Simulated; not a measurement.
# FeHo6Bi2, r2SCAN: a self-consistent calculation at fixed positions

Program: an electronic-structure code (development build), plane waves with its own PAW datasets. The cell matches entry 1531866 of the Crystallography Open Database, at 0.961 times its volume per atom.

## Input

Lengths are in Å, energies in eV and positions fractional. Keys for the starting density, mixing and convergence are left out.

```yaml
crystal:
  lattice:
    - [8.10342734, 0.0, 0.0]
    - [-4.05171367, 7.01777725, 0.0]
    - [0.0, 0.0, 4.10449991]
  atoms:
    - { symbol: Fe, position: [0.0, 0.0, 0.5] }
    - { symbol: Ho, position: [0.235, 0.0, 0.0] }
    - { symbol: Ho, position: [0.765, 0.765, 0.0] }
    - { symbol: Ho, position: [0.0, 0.235, 0.0] }
    - { symbol: Ho, position: [0.601, 0.0, 0.5] }
    - { symbol: Ho, position: [0.399, 0.399, 0.5] }
    - { symbol: Ho, position: [0.0, 0.601, 0.5] }
    - { symbol: Bi, position: [0.3333, 0.6667, 0.0] }
    - { symbol: Bi, position: [0.6667, 0.3333, 0.0] }
kpoints:
  mp_grid: { grid: [3, 3, 5], shift: [0.0, 0.0, 0.5] }
magnetization:
  spin_polarized: false
scf:
  occupations: { method: fermi_dirac, width: 0.0154 }
hamiltonian:
  pseudopotentials: { kind: paw }
  xc: r2scan
basis:
  ecutwfc: 500
```

## Result

- Free energy: -97277.7894 eV per cell, -10808.6433 eV per atom (its zero depends on the PAW datasets)
- Energy extrapolated to zero smearing: -97277.7388 eV per cell
- Valence electrons: 172
- k-points at the start of the run: 23 (the crystal's symmetry wasn't imposed)
- Spin: not polarised

Electrons near each atom are the smooth valence density's integral over a sphere (radii in Å: Fe 1.40, Ho 1.40, Bi 1.40). The spheres may overlap, only waves up to 11 Å⁻¹ are summed, and the values aren't ionic charges.

| Atom | Electrons |
|---|---|
| Fe 1 | 15.68 |
| Ho 2 | 19.02 |
| Ho 3 | 19.02 |
| Ho 4 | 19.02 |
| Ho 5 | 18.93 |
| Ho 6 | 18.93 |
| Ho 7 | 18.93 |
| Bi 8 | 13.16 |
| Bi 9 | 13.16 |

Long-wave Fourier components of the smooth valence density, as its integral over the cell times exp(-iG·r), in electrons:

| h k l | d, Å | Re | Im |
|---|---|---|---|
| 0 1 0 | 7.018 | 12.9 | 0.01 |
| 1 0 0 | 7.018 | 12.9 | 0.00 |
| 1 -1 0 | 7.018 | 12.9 | 0.00 |
| 0 0 1 | 4.104 | 7.58 | 0.00 |
| 1 1 0 | 4.052 | 0.28 | 5.45 |
| 1 -2 0 | 4.052 | 0.29 | 5.44 |
| 2 -1 0 | 4.052 | 0.28 | -5.45 |
| 0 1 1 | 3.543 | 5.04 | 0.01 |
| 0 1 -1 | 3.543 | 5.04 | 0.01 |
| 1 0 1 | 3.543 | 5.05 | 0.01 |
| 1 0 -1 | 3.543 | 5.05 | 0.01 |
| 1 -1 1 | 3.543 | 5.02 | -0.01 |
| 1 -1 -1 | 3.543 | 5.02 | -0.01 |
| 0 2 0 | 3.509 | 12.5 | -0.01 |

This state isn't known to be the ground state.
